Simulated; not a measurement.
# VZn3, PBE: a self-consistent calculation at fixed positions

Program: an electronic-structure code (development build), plane waves with its own PAW datasets. The cell is a known structure type with other elements put in, then strained and with its atoms displaced. It was generated, and needn't be a real material.

## Input

Lengths are in Å, energies in eV and positions fractional. Keys for the starting density, mixing and convergence are left out.

```yaml
crystal:
  lattice:
    - [3.903449, -0.094806, 0.09619]
    - [-0.094806, 4.016217, 0.015085]
    - [0.09619, 0.015085, 3.842144]
  atoms:
    - { symbol: V, position: [0.98146, 0.004321, 0.004566] }
    - { symbol: Zn, position: [0.013129, 0.529221, 0.494721] }
    - { symbol: Zn, position: [0.494353, 0.99763, 0.509786] }
    - { symbol: Zn, position: [0.501684, 0.51014, 0.972036] }
kpoints:
  mp_grid: { grid: [5, 5, 5], shift: [0.5, 0.0, 0.5] }
magnetization:
  spin_polarized: false
scf:
  occupations: { method: fermi_dirac }
  lower_state_search: "off"
hamiltonian:
  pseudopotentials: { kind: paw }
  xc: pbe
basis:
  ecutwfc: 420
```

## Result

- Free energy: -12869.4691 eV per cell, -3217.3673 eV per atom (its zero depends on the PAW datasets)
- Energy extrapolated to zero smearing: -12869.4300 eV per cell
- Valence electrons: 49
- k-points at the start of the run: 63
- Spin: not polarised

Electrons near each atom are the smooth valence density's integral over a sphere (radii in Å: V 1.40, Zn 1.40). The spheres may overlap, only waves up to 11 Å⁻¹ are summed, and the values aren't ionic charges.

| Atom | Electrons |
|---|---|
| V 1 | 11.96 |
| Zn 2 | 11.39 |
| Zn 3 | 11.39 |
| Zn 4 | 11.39 |

Long-wave Fourier components of the smooth valence density, as the integral over the cell of the density times exp(-iG·r), in electrons:

| h k l | d, Å | Re | Im |
|---|---|---|---|
| 0 1 0 | 4.013 | 0.48 | 2.26 |
| 1 0 0 | 3.897 | 0.15 | 0.12 |
| 0 0 1 | 3.838 | 0.09 | 1.65 |
| 1 -1 0 | 2.865 | -0.27 | 0.58 |
| 1 0 1 | 2.805 | -0.17 | -0.45 |
| 0 1 1 | 2.787 | -0.33 | -2.17 |
| 0 1 -1 | 2.761 | -0.23 | -0.42 |
| 1 1 0 | 2.730 | -0.09 | 1.80 |
| 1 0 -1 | 2.669 | -0.30 | 4.22 |
| 1 -1 1 | 2.330 | 27.8 | 3.05 |
| 1 1 1 | 2.270 | 27.3 | -0.59 |
| 1 -1 -1 | 2.264 | 27.3 | 1.30 |
| 1 1 -1 | 2.183 | 26.0 | -2.20 |
| 0 2 0 | 2.006 | 24.3 | -3.21 |

This state isn't known to be the ground state.
